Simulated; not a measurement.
# K2TiF6, PBE: a self-consistent calculation at fixed positions

Program: an electronic-structure code (development build), plane waves with its own PAW datasets. The cell is strained, with displaced atoms. It was generated, and needn't be a real material.

## Input

Lengths are in Å, energies in eV and positions fractional. Keys for the starting density, mixing and convergence are left out.

```yaml
crystal:
  lattice:
    - [2.857313, 4.991166, -0.015322]
    - [-2.826375, 4.973304, 0.001876]
    - [-0.013984, -0.006312, 4.674323]
  atoms:
    - { symbol: K, position: [0.323196, 0.340973, 0.671159] }
    - { symbol: K, position: [0.685625, 0.661087, 0.293223] }
    - { symbol: Ti, position: [0.980996, 0.022754, 0.99071] }
    - { symbol: F, position: [0.16473, 0.160703, 0.22387] }
    - { symbol: F, position: [0.668342, 0.17392, 0.213709] }
    - { symbol: F, position: [0.177554, 0.672446, 0.204111] }
    - { symbol: F, position: [0.321709, 0.83481, 0.801552] }
    - { symbol: F, position: [0.855481, 0.847142, 0.771437] }
    - { symbol: F, position: [0.840926, 0.31637, 0.773103] }
kpoints:
  mp_grid: { grid: [4, 4, 4], shift: [0.0, 0.0, 0.5] }
magnetization:
  spin_polarized: false
scf:
  occupations: { method: fermi_dirac }
  lower_state_search: "off"
hamiltonian:
  pseudopotentials: { kind: paw }
  xc: pbe
basis:
  ecutwfc: 420
```

## Result

- Free energy: -10437.6895 eV per cell, -1159.7433 eV per atom (its zero depends on the PAW datasets)
- Energy extrapolated to zero smearing: -10437.6895 eV per cell
- Valence electrons: 72
- k-points at the start of the run: 32
- Spin: not polarised

Electrons near each atom are the smooth valence density's integral over a sphere (radii in Å: K 1.40, Ti 1.40, F 0.96). The spheres may overlap, only waves up to 11 Å⁻¹ are summed, and the values aren't ionic charges.

| Atom | Electrons |
|---|---|
| K 1 | 7.83 |
| K 2 | 7.82 |
| Ti 3 | 12.50 |
| F 4 | 6.71 |
| F 5 | 6.72 |
| F 6 | 6.70 |
| F 7 | 6.71 |
| F 8 | 6.74 |
| F 9 | 6.76 |

Long-wave Fourier components of the smooth valence density, as its integral over the cell times exp(-iG·r), in electrons:

| h k l | d, Å | Re | Im |
|---|---|---|---|
| 1 1 0 | 4.982 | 11.5 | 0.35 |
| 1 0 0 | 4.950 | 11.1 | 0.09 |
| 0 1 0 | 4.924 | 9.62 | -1.76 |
| 0 0 1 | 4.674 | 12.3 | -0.06 |
| 1 1 -1 | 3.413 | 13.1 | -2.91 |
| 1 0 -1 | 3.410 | 10.2 | -1.58 |
| 1 1 1 | 3.404 | 11.9 | 0.64 |
| 0 1 1 | 3.397 | 10.8 | 2.24 |
| 1 0 1 | 3.388 | 9.94 | 2.39 |
| 0 1 -1 | 3.383 | 11.6 | -0.58 |
| 2 1 0 | 2.876 | 6.02 | 0.41 |
| 1 2 0 | 2.860 | 6.05 | -0.73 |
| 1 -1 0 | 2.842 | 5.47 | 1.53 |
| 2 2 0 | 2.491 | -11.5 | 1.33 |

This state isn't known to be the ground state.
